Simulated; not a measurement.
# Ba2Sb2Re2, PBEsol: a self-consistent calculation at fixed positions

Program: an electronic-structure code (development build), plane waves with its own PAW datasets. The cell is a known structure type with other elements put in, at an estimated volume. It was generated, and needn't be a real material.

## Input

Lengths are in Å, energies in eV and positions fractional. Keys for the starting density, mixing and convergence are left out.

```yaml
crystal:
  lattice:
    - [4.97964588, 0.0, 0.0]
    - [-2.48982294, 4.31250453, 0.0]
    - [0.0, 0.0, 9.16388125]
  atoms:
    - { symbol: Ba, position: [0.0, 0.0, 0.0] }
    - { symbol: Ba, position: [0.0, 0.0, 0.5] }
    - { symbol: Sb, position: [0.6667, 0.3333, 0.25] }
    - { symbol: Sb, position: [0.3334, 0.6667, 0.75] }
    - { symbol: Re, position: [0.3333, 0.6667, 0.25], spin: 2, spin_axis: [0.0, 0.0, 1.0] }
    - { symbol: Re, position: [0.6666, 0.3333, 0.75], spin: -2, spin_axis: [0.0, 0.0, 1.0] }
kpoints:
  mp_grid: { grid: [4, 4, 2], shift: [0.0, 0.0, 0.0] }
magnetization:
  noncollinear: true
  spin_orbit: false
scf:
  occupations: { method: gaussian, width: 0.2087 }
hamiltonian:
  pseudopotentials: { kind: paw }
  xc: pbesol
basis:
  ecutwfc: 420
```

## Result

- Free energy: -46011.8931 eV per cell, -7668.6489 eV per atom (its zero depends on the PAW datasets)
- Energy extrapolated to zero smearing: -46011.8023 eV per cell
- Valence electrons: 80
- k-points at the start of the run: 14
- Spin: spinor wavefunctions
- Total spin moment of the cell: about (0.0, 0.0, 0.0) μB

Electrons near each atom are the smooth valence density's integral over a sphere (radii in Å: Ba 1.40, Sb 1.40, Re 1.40). The spheres may overlap, only waves up to 11 Å⁻¹ are summed, and the values aren't ionic charges. The spin moments are the program's own, under a smooth weight round each atom that overlaps its neighbours', so an atom can show some of a neighbour's spin and they needn't add up to the total.

| Atom | Electrons | Spin moment (x, y, z), μB |
|---|---|---|
| Ba 1 | 7.36 | 0.00, 0.00, 0.00 |
| Ba 2 | 7.36 | 0.00, 0.00, 0.00 |
| Sb 3 | 13.11 | 0.00, 0.00, 0.02 |
| Sb 4 | 13.11 | 0.00, 0.00, -0.02 |
| Re 5 | 13.27 | 0.00, 0.00, -1.06 |
| Re 6 | 13.27 | 0.00, 0.00, 1.06 |

Long-wave Fourier components of the smooth valence density, as its integral over the cell times exp(-iG·r), in electrons:

| h k l | d, Å | Re | Im |
|---|---|---|---|
| 0 0 2 | 4.582 | -34.1 | 0.00 |
| 0 1 0 | 4.312 | -11.1 | 0.00 |
| 1 0 0 | 4.312 | -11.1 | 0.00 |
| 1 -1 0 | 4.312 | -11.1 | 0.00 |
| 0 1 1 | 3.902 | -0.57 | 0.00 |
| 0 1 -1 | 3.902 | 0.57 | 0.00 |
| 1 0 1 | 3.902 | 0.57 | -0.01 |
| 1 0 -1 | 3.902 | -0.57 | 0.01 |
| 1 -1 1 | 3.902 | -0.57 | 0.01 |
| 1 -1 -1 | 3.902 | 0.57 | -0.01 |
| 0 1 2 | 3.140 | 25.1 | 0.00 |
| 0 1 -2 | 3.140 | 25.1 | 0.00 |
| 1 0 2 | 3.140 | 25.1 | 0.00 |
| 1 0 -2 | 3.140 | 25.1 | 0.00 |

This state isn't known to be the ground state.
